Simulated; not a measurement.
# V2Cr4O8, PBE +U: a self-consistent calculation at fixed positions

Program: an electronic-structure code (development build), plane waves with its own PAW datasets. The cell is a known structure type with other elements put in, at an estimated volume. It was generated, and needn't be a real material.

## Input

Lengths are in Å, energies in eV and positions fractional. Keys for the starting density, mixing and convergence are left out.

```yaml
crystal:
  lattice:
    - [0.0, 4.15284936, 4.15284936]
    - [4.15284936, 0.0, 4.15284936]
    - [4.15284936, 4.15284936, 0.0]
  atoms:
    - { symbol: V, position: [0.125, 0.125, 0.125], spin: 2.0 }
    - { symbol: V, position: [0.875, 0.875, 0.875], spin: -2.0 }
    - { symbol: Cr, position: [0.5, 0.5, 0.5], spin: 3.0 }
    - { symbol: Cr, position: [0.0, 0.5, 0.5], spin: -3.0 }
    - { symbol: Cr, position: [0.5, 0.5, 0.0], spin: 3.0 }
    - { symbol: Cr, position: [0.5, 0.0, 0.5], spin: -3.0 }
    - { symbol: O, position: [0.262, 0.262, 0.262] }
    - { symbol: O, position: [0.286, 0.738, 0.738] }
    - { symbol: O, position: [0.262, 0.262, 0.714] }
    - { symbol: O, position: [0.738, 0.286, 0.738] }
    - { symbol: O, position: [0.714, 0.262, 0.262] }
    - { symbol: O, position: [0.738, 0.738, 0.738] }
    - { symbol: O, position: [0.262, 0.714, 0.262] }
    - { symbol: O, position: [0.738, 0.738, 0.286] }
kpoints:
  mp_grid: { grid: [4, 4, 4], shift: [0.0, 0.0, 0.0] }
magnetization:
  spin_polarized: true
scf:
  occupations: { method: fermi_dirac }
hamiltonian:
  pseudopotentials: { kind: paw }
  xc: pbe
  hubbard:
    projectors: all-electron-ortho-atomic
    sites:
      - { species: Cr, l: d, u_eff: 1.31 }
      - { species: V, l: d, u_eff: 6.44 }
basis:
  ecutwfc: 420
```

## Result

- Free energy: -23872.0193 eV per cell, -1705.1442 eV per atom (its zero depends on the PAW datasets)
- Energy extrapolated to zero smearing: -23872.0192 eV per cell
- Valence electrons: 130
- k-points at the start of the run: 18
- Spin: collinear
- Total spin moment of the cell: about 0.0 μB

Electrons near each atom are the smooth valence density's integral over a sphere (radii in Å: V 1.40, Cr 1.40, O 0.95). The spheres may overlap, only waves up to 11 Å⁻¹ are summed, and the values aren't ionic charges. The spin moments are the program's own, from other spheres that don't overlap.

| Atom | Electrons | Spin moment, μB |
|---|---|---|
| V 1 | 12.59 | 2.08 |
| V 2 | 12.59 | -2.08 |
| Cr 3 | 14.23 | 2.35 |
| Cr 4 | 14.23 | -2.35 |
| Cr 5 | 14.23 | 2.35 |
| Cr 6 | 14.23 | -2.35 |
| O 7 | 5.83 | -0.02 |
| O 8 | 5.83 | 0.02 |
| O 9 | 5.83 | -0.02 |
| O 10 | 5.83 | 0.02 |
| O 11 | 5.82 | -0.01 |
| O 12 | 5.82 | 0.01 |
| O 13 | 5.82 | -0.01 |
| O 14 | 5.82 | 0.01 |

Long-wave Fourier components of the smooth valence density, as its integral over the cell times exp(-iG·r), in electrons:

| h k l | d, Å | Re | Im |
|---|---|---|---|
| 0 0 1 | 4.795 | -13.1 | -0.03 |
| 0 1 0 | 4.795 | -13.1 | 0.03 |
| 1 0 0 | 4.795 | -13.1 | 0.03 |
| 1 1 1 | 4.795 | 13.1 | -0.03 |
| 0 1 -1 | 2.937 | 17.2 | 0.09 |
| 1 0 -1 | 2.937 | 17.2 | 0.09 |
| 1 1 2 | 2.937 | -17.3 | 0.00 |
| 1 2 1 | 2.937 | -17.2 | -0.09 |
| 1 -1 0 | 2.937 | 17.3 | 0.00 |
| 2 1 1 | 2.937 | -17.2 | -0.09 |
| 0 1 2 | 2.504 | -25.6 | 0.06 |
| 0 2 1 | 2.504 | -25.6 | -0.06 |
| 1 0 2 | 2.504 | -25.6 | 0.06 |
| 1 1 -1 | 2.504 | 25.5 | 0.05 |

This state isn't known to be the ground state.
